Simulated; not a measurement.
# C3NH9, a composed functional: a self-consistent calculation at fixed positions

Program: an electronic-structure code (development build), plane waves with its own PAW datasets. The system is an isolated atom, molecule or cluster in a periodic box.

## Input

Lengths are in Å, energies in eV and positions fractional. Keys for the starting density, mixing and convergence are left out.

```yaml
crystal:
  lattice:
    - [15.746248, 0.0, 0.0]
    - [0.0, 15.211952, 0.0]
    - [0.0, 0.0, 15.298269]
  atoms:
    - { symbol: C, position: [0.570791617, 0.436763014, 0.562001279] }
    - { symbol: C, position: [0.534497159, 0.512338203, 0.50851821] }
    - { symbol: "N", position: [0.446213736, 0.490170145, 0.477821408] }
    - { symbol: C, position: [0.424684456, 0.569862488, 0.422297835] }
    - { symbol: H, position: [0.55164788, 0.374661882, 0.53450488] }
    - { symbol: H, position: [0.541375133, 0.438042553, 0.627452059] }
    - { symbol: H, position: [0.638051002, 0.438272591, 0.569033763] }
    - { symbol: H, position: [0.575041667, 0.514240394, 0.452669254] }
    - { symbol: H, position: [0.53431763, 0.570551223, 0.545269921] }
    - { symbol: H, position: [0.457423228, 0.436985659, 0.434503792] }
    - { symbol: H, position: [0.361948998, 0.552956531, 0.400530701] }
    - { symbol: H, position: [0.42473132, 0.625338118, 0.46548669] }
    - { symbol: H, position: [0.466251272, 0.570163295, 0.372547941] }
kpoints:
  mp_grid: { grid: [1, 1, 1], shift: [0.0, 0.0, 0.0] }
magnetization:
  spin_polarized: false
scf:
  occupations: { method: fermi_dirac, width: 0.0133 }
  lower_state_search: "off"
hamiltonian:
  pseudopotentials: { kind: paw }
  xc: { exchange: r2scan, correlation: pbesol }
basis:
  ecutwfc: 500
```

## Result

- Free energy: -1290.3849 eV per cell, -99.2604 eV per atom (its zero depends on the PAW datasets)
- Energy extrapolated to zero smearing: -1290.3849 eV per cell
- Valence electrons: 26
- k-points at the start of the run: 1
- Spin: not polarised

Electrons near each atom are the smooth valence density's integral over a sphere (radii in Å: C 1.06, N 1.02, H 0.66). The spheres may overlap, only waves up to 11 Å⁻¹ are summed, and the values aren't ionic charges.

| Atom | Electrons |
|---|---|
| C 1 | 4.70 |
| C 2 | 4.76 |
| N 3 | 5.36 |
| C 4 | 4.77 |
| H 5 | 0.91 |
| H 6 | 0.87 |
| H 7 | 0.92 |
| H 8 | 0.94 |
| H 9 | 0.95 |
| H 10 | 0.91 |
| H 11 | 0.91 |
| H 12 | 0.91 |
| H 13 | 1.01 |

Long-wave Fourier components of the smooth valence density, as its integral over the cell times exp(-iG·r), in electrons:

| h k l | d, Å | Re | Im |
|---|---|---|---|
| 1 0 0 | 15.746 | -23.3 | -0.65 |
| 0 0 1 | 15.298 | -23.7 | -1.31 |
| 0 1 0 | 15.212 | -23.8 | 0.25 |
| 1 0 1 | 10.973 | 18.3 | 1.61 |
| 1 0 -1 | 10.973 | 24.2 | -0.61 |
| 1 1 0 | 10.941 | 23.5 | 0.38 |
| 1 -1 0 | 10.941 | 19.1 | 0.79 |
| 0 1 1 | 10.787 | 24.0 | 1.08 |
| 0 1 -1 | 10.787 | 19.4 | -1.34 |
| 1 1 1 | 8.899 | -20.7 | -1.48 |
| 1 1 -1 | 8.899 | -22.1 | 0.80 |
| 1 -1 1 | 8.899 | -13.0 | -1.48 |
| 1 -1 -1 | 8.899 | -22.1 | 0.36 |
| 2 0 0 | 7.873 | 16.3 | 1.05 |

This state isn't known to be the ground state.
